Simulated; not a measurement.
# Nb4Ag4N4, PBE: a self-consistent calculation at fixed positions

Program: an electronic-structure code (development build), plane waves with its own PAW datasets. The cell is a known structure type with other elements put in, then strained and with its atoms displaced. It was generated, and needn't be a real material.

## Input

Lengths are in Å, energies in eV and positions fractional. Keys for the starting density, mixing and convergence are left out.

```yaml
crystal:
  lattice:
    - [4.515171, 0.040713, -0.022891]
    - [0.040713, 4.562854, -0.009347]
    - [-0.039336, -0.016062, 8.006205]
  atoms:
    - { symbol: Nb, position: [0.997985, 0.469931, 0.663395] }
    - { symbol: Nb, position: [0.49877, 0.981894, 0.674379] }
    - { symbol: Nb, position: [0.020572, 0.981, 0.324424] }
    - { symbol: Nb, position: [0.531598, 0.516012, 0.29821] }
    - { symbol: Ag, position: [0.963694, 0.99636, 0.916475] }
    - { symbol: Ag, position: [0.500196, 0.454038, 0.926777] }
    - { symbol: Ag, position: [0.937295, 0.479877, 0.093686] }
    - { symbol: Ag, position: [0.464013, 0.999281, 0.140626] }
    - { symbol: "N", position: [0.02029, 0.024598, 0.631725] }
    - { symbol: "N", position: [0.537712, 0.518363, 0.614954] }
    - { symbol: "N", position: [0.002828, 0.482308, 0.391627] }
    - { symbol: "N", position: [0.532092, 0.034383, 0.376333] }
kpoints:
  mp_grid: { grid: [4, 4, 3], shift: [0.0, 0.5, 0.5] }
magnetization:
  spin_polarized: false
scf:
  occupations: { method: fermi_dirac }
  lower_state_search: "off"
hamiltonian:
  pseudopotentials: { kind: paw }
  xc: pbe
basis:
  ecutwfc: 420
```

## Result

- Free energy: -50106.2929 eV per cell, -4175.5244 eV per atom (its zero depends on the PAW datasets)
- Energy extrapolated to zero smearing: -50106.1558 eV per cell
- Valence electrons: 148
- k-points at the start of the run: 24
- Spin: not polarised

Electrons near each atom are the smooth valence density's integral over a sphere (radii in Å: Nb 1.40, Ag 1.40, N 1.02). The spheres may overlap, only waves up to 11 Å⁻¹ are summed, and the values aren't ionic charges.

| Atom | Electrons |
|---|---|
| Nb 1 | 11.42 |
| Nb 2 | 11.25 |
| Nb 3 | 11.33 |
| Nb 4 | 11.42 |
| Ag 5 | 18.24 |
| Ag 6 | 18.31 |
| Ag 7 | 18.50 |
| Ag 8 | 18.75 |
| N 9 | 4.88 |
| N 10 | 4.80 |
| N 11 | 4.82 |
| N 12 | 4.94 |

Long-wave Fourier components of the smooth valence density, as its integral over the cell times exp(-iG·r), in electrons:

| h k l | d, Å | Re | Im |
|---|---|---|---|
| 0 0 1 | 8.006 | 23.6 | -7.71 |
| 0 1 0 | 4.562 | 0.69 | -6.19 |
| 1 0 0 | 4.514 | -0.94 | 8.01 |
| 0 0 2 | 4.003 | -1.04 | -6.47 |
| 0 1 -1 | 3.970 | -5.24 | -3.10 |
| 0 1 1 | 3.957 | -0.65 | -5.44 |
| 1 0 -1 | 3.949 | -0.27 | -0.27 |
| 1 0 1 | 3.916 | -0.71 | 9.47 |
| 1 1 0 | 3.238 | 1.12 | -8.34 |
| 1 -1 0 | 3.181 | -0.04 | -7.85 |
| 0 1 -2 | 3.015 | -9.62 | -6.18 |
| 1 1 -1 | 3.012 | 13.1 | -10.7 |
| 1 0 -2 | 3.010 | 8.64 | 0.45 |
| 0 1 2 | 3.003 | -8.30 | -1.06 |

This state isn't known to be the ground state.
